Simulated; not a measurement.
# SmB6, PBE: a self-consistent calculation at fixed positions

Program: an electronic-structure code (development build), plane waves with its own PAW datasets. The cell matches entry 2104762 of the Crystallography Open Database, at 0.986 times its volume per atom.

## Input

Lengths are in Å, energies in eV and positions fractional. Keys for the starting density, mixing and convergence are left out.

```yaml
crystal:
  lattice:
    - [4.11354683, 0.0, 0.0]
    - [0.0, 4.11354683, 0.0]
    - [0.0, 0.0, 4.11354683]
  atoms:
    - { symbol: Sm, position: [0.5, 0.5, 0.5] }
    - { symbol: B, position: [0.0, 0.0, 0.2994] }
    - { symbol: B, position: [0.0, 0.0, 0.7006] }
    - { symbol: B, position: [0.2994, 0.0, 0.0] }
    - { symbol: B, position: [0.7006, 0.0, 0.0] }
    - { symbol: B, position: [0.0, 0.2994, 0.0] }
    - { symbol: B, position: [0.0, 0.7006, 0.0] }
kpoints:
  mp_grid: { grid: [5, 5, 5], shift: [0.5, 0.5, 0.5] }
magnetization:
  spin_polarized: true
scf:
  occupations: { method: gaussian, width: 0.0228 }
hamiltonian:
  pseudopotentials: { kind: paw }
  xc: pbe
basis:
  ecutwfc: 420
```

## Result

- Free energy: -9183.4603 eV per cell, -1311.9229 eV per atom (its zero depends on the PAW datasets)
- Energy extrapolated to zero smearing: -9183.4594 eV per cell
- Valence electrons: 34
- k-points at the start of the run: 10
- Spin: collinear
- Total spin moment of the cell: about 5.8 μB

Electrons near each atom are the smooth valence density's integral over a sphere (radii in Å: Sm 1.40, B 1.15). The spheres may overlap, only waves up to 11 Å⁻¹ are summed, and the values aren't ionic charges. The spin moments are the program's own, from other spheres that don't overlap.

| Atom | Electrons | Spin moment, μB |
|---|---|---|
| Sm 1 | 13.72 | 5.59 |
| B 2 | 3.65 | 0.00 |
| B 3 | 3.65 | 0.00 |
| B 4 | 3.65 | 0.00 |
| B 5 | 3.65 | 0.00 |
| B 6 | 3.65 | 0.00 |
| B 7 | 3.65 | 0.00 |

Long-wave Fourier components of the smooth valence density, as its integral over the cell times exp(-iG·r), in electrons:

| h k l | d, Å | Re | Im |
|---|---|---|---|
| 0 0 1 | 4.114 | -4.25 | 0.00 |
| 0 1 0 | 4.114 | -4.25 | 0.00 |
| 1 0 0 | 4.114 | -4.25 | 0.00 |
| 0 1 1 | 2.909 | 9.52 | 0.00 |
| 0 1 -1 | 2.909 | 9.52 | 0.00 |
| 1 0 1 | 2.909 | 9.52 | 0.00 |
| 1 0 -1 | 2.909 | 9.52 | 0.00 |
| 1 1 0 | 2.909 | 9.52 | 0.00 |
| 1 -1 0 | 2.909 | 9.52 | 0.00 |
| 1 1 1 | 2.375 | -8.52 | 0.00 |
| 1 1 -1 | 2.375 | -8.52 | 0.00 |
| 1 -1 1 | 2.375 | -8.52 | 0.00 |
| 1 -1 -1 | 2.375 | -8.52 | 0.00 |
| 0 0 2 | 2.057 | 6.90 | 0.00 |

This state isn't known to be the ground state. An open f shell has many self-consistent states, and a run often ends in a higher one.
